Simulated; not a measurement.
# SnS2Pb, PBE: a self-consistent calculation at fixed positions

Program: an electronic-structure code (development build), plane waves with its own PAW datasets. The cell is a known structure type with other elements put in, at an estimated volume. It was generated, and needn't be a real material.

## Input

Lengths are in Å, energies in eV and positions fractional. Keys for the starting density, mixing and convergence are left out.

```yaml
crystal:
  lattice:
    - [3.488227, 0.0, 0.0]
    - [-1.744113, 3.020896, 0.0]
    - [0.0, 0.0, 9.481082]
  atoms:
    - { symbol: Sn, position: [0.3333, 0.6667, 0.5] }
    - { symbol: S, position: [0.0, 0.0, 0.31] }
    - { symbol: S, position: [0.0, 0.0, 0.69] }
    - { symbol: Pb, position: [0.0, 0.0, 0.0] }
kpoints:
  mp_grid: { grid: [6, 6, 2], shift: [0.0, 0.0, 0.5] }
magnetization:
  spin_polarized: false
scf:
  occupations: { method: cold, width: 0.0101 }
  lower_state_search: "off"
hamiltonian:
  pseudopotentials: { kind: paw }
  xc: pbe
basis:
  ecutwfc: 420
```

## Result

- Free energy: -19735.0654 eV per cell, -4933.7664 eV per atom (its zero depends on the PAW datasets)
- Energy extrapolated to zero smearing: -19735.0651 eV per cell
- Valence electrons: 40
- k-points at the start of the run: 13
- Spin: not polarised

Electrons near each atom are the smooth valence density's integral over a sphere (radii in Å: Sn 1.40, S 1.32, Pb 1.40). The spheres may overlap, only waves up to 11 Å⁻¹ are summed, and the values aren't ionic charges.

| Atom | Electrons |
|---|---|
| Sn 1 | 12.15 |
| S 2 | 5.23 |
| S 3 | 5.23 |
| Pb 4 | 11.89 |

Long-wave Fourier components of the smooth valence density, as its integral over the cell times exp(-iG·r), in electrons:

| h k l | d, Å | Re | Im |
|---|---|---|---|
| 0 0 1 | 9.481 | -4.19 | 0.00 |
| 0 0 2 | 4.740 | 14.9 | 0.00 |
| 0 0 3 | 3.160 | 4.78 | 0.00 |
| 0 1 0 | 3.021 | 8.67 | 7.08 |
| 1 0 0 | 3.021 | 8.67 | -7.08 |
| 1 -1 0 | 3.021 | 8.66 | 7.07 |
| 0 1 1 | 2.878 | 9.18 | -6.79 |
| 0 1 -1 | 2.878 | 9.18 | -6.79 |
| 1 0 1 | 2.878 | 9.18 | 6.79 |
| 1 0 -1 | 2.878 | 9.18 | 6.79 |
| 1 -1 1 | 2.878 | 9.18 | -6.79 |
| 1 -1 -1 | 2.878 | 9.18 | -6.79 |
| 0 1 2 | 2.548 | 0.05 | 6.06 |
| 0 1 -2 | 2.548 | 0.05 | 6.06 |

This state isn't known to be the ground state.
